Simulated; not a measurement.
# C6Sc2Al6, PBE: a self-consistent calculation at fixed positions

Program: an electronic-structure code (development build), plane waves with its own PAW datasets. The cell is strained, with displaced atoms. It was generated, and needn't be a real material.

## Input

Lengths are in Å, energies in eV and positions fractional. Keys for the starting density, mixing and convergence are left out.

```yaml
crystal:
  lattice:
    - [3.353749, 0.020062, 0.027652]
    - [-1.6595, 2.915775, -0.019931]
    - [0.138268, -0.035252, 17.146748]
  atoms:
    - { symbol: C, position: [0.335576, 0.660375, 0.239936] }
    - { symbol: C, position: [0.765608, 0.36474, 0.75213] }
    - { symbol: C, position: [0.311644, 0.641541, 0.588771] }
    - { symbol: C, position: [0.693034, 0.289749, 0.099553] }
    - { symbol: C, position: [0.35435, 0.688691, 0.918205] }
    - { symbol: C, position: [0.553136, 0.273289, 0.422429] }
    - { symbol: Sc, position: [0.085042, 0.008342, 0.994137] }
    - { symbol: Sc, position: [0.98594, 0.995041, 0.50375] }
    - { symbol: Al, position: [0.32068, 0.605207, 0.126887] }
    - { symbol: Al, position: [0.660907, 0.311731, 0.641148] }
    - { symbol: Al, position: [0.331083, 0.637304, 0.363423] }
    - { symbol: Al, position: [0.629073, 0.296497, 0.869668] }
    - { symbol: Al, position: [0.296686, 0.662654, 0.741465] }
    - { symbol: Al, position: [0.650592, 0.283332, 0.255337] }
kpoints:
  mp_grid: { grid: [6, 6, 1], shift: [0.0, 0.0, 0.5] }
magnetization:
  spin_polarized: false
scf:
  occupations: { method: cold, width: 0.1312 }
  lower_state_search: "off"
hamiltonian:
  pseudopotentials: { kind: paw }
  xc: pbe
basis:
  ecutwfc: 420
```

## Result

- Free energy: -9002.4721 eV per cell, -643.0337 eV per atom (its zero depends on the PAW datasets)
- Energy extrapolated to zero smearing: -9002.4716 eV per cell
- Valence electrons: 64
- k-points at the start of the run: 20
- Spin: not polarised

Electrons near each atom are the smooth valence density's integral over a sphere (radii in Å: C 1.06, Sc 1.40, Al 1.40). The spheres may overlap, only waves up to 11 Å⁻¹ are summed, and the values aren't ionic charges.

| Atom | Electrons |
|---|---|
| C 1 | 4.11 |
| C 2 | 4.26 |
| C 3 | 3.78 |
| C 4 | 3.86 |
| C 5 | 3.88 |
| C 6 | 3.78 |
| Sc 7 | 9.78 |
| Sc 8 | 9.74 |
| Al 9 | 3.09 |
| Al 10 | 2.87 |
| Al 11 | 2.58 |
| Al 12 | 2.72 |
| Al 13 | 3.37 |
| Al 14 | 2.95 |

Long-wave Fourier components of the smooth valence density, as its integral over the cell times exp(-iG·r), in electrons:

| h k l | d, Å | Re | Im |
|---|---|---|---|
| 0 0 1 | 17.145 | 0.13 | 0.59 |
| 0 0 2 | 8.572 | 13.6 | -0.88 |
| 0 0 3 | 5.715 | -0.94 | 1.51 |
| 0 0 4 | 4.286 | 12.7 | 2.60 |
| 0 0 5 | 3.429 | -0.23 | 2.76 |
| 0 1 0 | 2.926 | 4.70 | -0.82 |
| 1 0 0 | 2.925 | 3.63 | -3.48 |
| 1 -1 0 | 2.894 | 2.33 | -1.22 |
| 1 0 1 | 2.889 | -1.18 | -0.14 |
| 0 1 -1 | 2.886 | 0.52 | 0.73 |
| 0 1 1 | 2.882 | -0.16 | -0.51 |
| 1 0 -1 | 2.877 | 0.92 | -4.71 |
| 1 -1 1 | 2.862 | -1.87 | -2.69 |
| 0 0 6 | 2.857 | -2.12 | 2.24 |

This state isn't known to be the ground state.
